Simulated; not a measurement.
# Mo2O8Ag4, a composed functional: a self-consistent calculation at fixed positions

Program: an electronic-structure code (development build), plane waves with its own PAW datasets. The cell is a slab in vacuum. It was generated, and needn't be a real material.

## Input

Lengths are in Å, energies in eV and positions fractional. Keys for the starting density, mixing and convergence are left out.

```yaml
crystal:
  lattice:
    - [6.483312, 0.0, 0.0]
    - [3.209734, 5.526852, 0.0]
    - [0.0, 0.0, 14.025841]
  atoms:
    - { symbol: Mo, position: [0.168514, 0.164288, 0.190927] }
    - { symbol: Mo, position: [0.499209, 0.495974, 0.276796] }
    - { symbol: O, position: [0.679778, 0.665806, 0.330048] }
    - { symbol: O, position: [0.151704, 0.182218, 0.324344] }
    - { symbol: O, position: [0.678836, 0.161767, 0.331349] }
    - { symbol: O, position: [0.513618, 0.996022, 0.14583] }
    - { symbol: O, position: [0.481604, 0.505919, 0.138197] }
    - { symbol: O, position: [0.997098, 0.9994, 0.138785] }
    - { symbol: O, position: [0.186357, 0.66956, 0.320582] }
    - { symbol: O, position: [0.013634, 0.494835, 0.139412] }
    - { symbol: Ag, position: [0.845495, 0.836688, 0.241121] }
    - { symbol: Ag, position: [0.661587, 0.174525, 0.045852] }
    - { symbol: Ag, position: [0.178355, 0.660213, 0.042639] }
    - { symbol: Ag, position: [0.6698, 0.67105, 0.052153] }
kpoints:
  mp_grid: { grid: [3, 3, 1], shift: [0.0, 0.0, 0.0] }
magnetization:
  spin_polarized: false
scf:
  occupations: { method: fermi_dirac }
  lower_state_search: "off"
hamiltonian:
  pseudopotentials: { kind: paw }
  xc: { exchange: slater, correlation: lda }
basis:
  ecutwfc: 420
```

## Result

- Free energy: -43945.6743 eV per cell, -3138.9767 eV per atom (its zero depends on the PAW datasets)
- Energy extrapolated to zero smearing: -43945.5544 eV per cell
- Valence electrons: 152
- k-points at the start of the run: 5
- Spin: not polarised

Electrons near each atom are the smooth valence density's integral over a sphere (radii in Å: Mo 1.40, O 0.95, Ag 1.40). The spheres may overlap, only waves up to 11 Å⁻¹ are summed, and the values aren't ionic charges.

| Atom | Electrons |
|---|---|
| Mo 1 | 12.82 |
| Mo 2 | 12.84 |
| O 3 | 5.38 |
| O 4 | 5.42 |
| O 5 | 5.44 |
| O 6 | 5.54 |
| O 7 | 5.61 |
| O 8 | 5.54 |
| O 9 | 5.53 |
| O 10 | 5.55 |
| Ag 11 | 17.99 |
| Ag 12 | 17.92 |
| Ag 13 | 17.94 |
| Ag 14 | 17.92 |

Long-wave Fourier components of the smooth valence density, as the integral over the cell of the density times exp(-iG·r), in electrons:

| h k l | d, Å | Re | Im |
|---|---|---|---|
| 0 0 1 | 14.026 | 60.7 | -100 |
| 0 0 2 | 7.013 | -11.6 | -38.7 |
| 1 0 0 | 5.606 | -5.29 | 17.5 |
| 1 1 0 | 5.578 | 7.55 | 20.9 |
| 0 1 0 | 5.527 | -6.27 | 18.2 |
| 1 0 1 | 5.206 | 4.39 | 8.13 |
| 1 0 -1 | 5.206 | -13.4 | 9.78 |
| 1 1 1 | 5.183 | 14.1 | 11.0 |
| 1 1 -1 | 5.183 | -6.19 | 13.1 |
| 0 1 1 | 5.142 | 4.67 | 10.6 |
| 0 1 -1 | 5.142 | -13.6 | 10.7 |
| 0 0 3 | 4.675 | 25.3 | -15.0 |
| 1 0 2 | 4.379 | -7.63 | 2.32 |
| 1 0 -2 | 4.379 | -12.5 | 6.18 |

This state isn't known to be the ground state.
